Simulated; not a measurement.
# ZnFe, PBE: a self-consistent calculation at fixed positions

Program: an electronic-structure code (development build), plane waves with its own PAW datasets. The cell is a known structure type with other elements put in, then strained and with its atoms displaced. It was generated, and needn't be a real material.

## Input

Lengths are in Å, energies in eV and positions fractional. Keys for the starting density, mixing and convergence are left out.

```yaml
crystal:
  lattice:
    - [2.891593, 0.017251, 0.036329]
    - [0.017251, 2.940016, 0.020723]
    - [0.036606, 0.020881, 2.956658]
  atoms:
    - { symbol: Zn, position: [0.962186, 0.990198, 0.951262] }
    - { symbol: Fe, position: [0.540037, 0.468458, 0.516169] }
kpoints:
  mp_grid: { grid: [6, 6, 6], shift: [0.0, 0.5, 0.5] }
magnetization:
  spin_polarized: false
scf:
  occupations: { method: fermi_dirac }
  lower_state_search: "off"
hamiltonian:
  pseudopotentials: { kind: paw }
  xc: pbe
basis:
  ecutwfc: 420
```

## Result

- Free energy: -7798.5298 eV per cell, -3899.2649 eV per atom (its zero depends on the PAW datasets)
- Energy extrapolated to zero smearing: -7798.4489 eV per cell
- Valence electrons: 28
- k-points at the start of the run: 108
- Spin: not polarised

Electrons near each atom are the smooth valence density's integral over a sphere (radii in Å: Zn 1.40, Fe 1.40). The spheres may overlap, only waves up to 11 Å⁻¹ are summed, and the values aren't ionic charges.

| Atom | Electrons |
|---|---|
| Zn 1 | 11.75 |
| Fe 2 | 15.79 |

Long-wave Fourier components of the smooth valence density, as its integral over the cell times exp(-iG·r), in electrons:

| h k l | d, Å | Re | Im |
|---|---|---|---|
| 0 0 1 | 2.956 | -3.32 | 3.71 |
| 0 1 0 | 2.940 | -2.77 | -1.73 |
| 1 0 0 | 2.891 | -2.82 | 4.77 |
| 0 1 1 | 2.099 | 14.9 | 3.21 |
| 1 0 1 | 2.093 | 13.8 | 0.38 |
| 1 1 0 | 2.073 | 14.9 | 1.46 |
| 0 1 -1 | 2.070 | 14.6 | 0.98 |
| 1 -1 0 | 2.049 | 14.1 | -2.59 |
| 1 0 -1 | 2.042 | 14.9 | -1.72 |
| 1 1 1 | 1.720 | -2.51 | 4.25 |
| 1 -1 1 | 1.690 | -1.13 | 6.18 |
| 1 -1 -1 | 1.678 | -1.16 | 1.66 |
| 1 1 -1 | 1.676 | -1.51 | -0.37 |
| 0 0 2 | 1.478 | 9.58 | 1.54 |

This state isn't known to be the ground state.
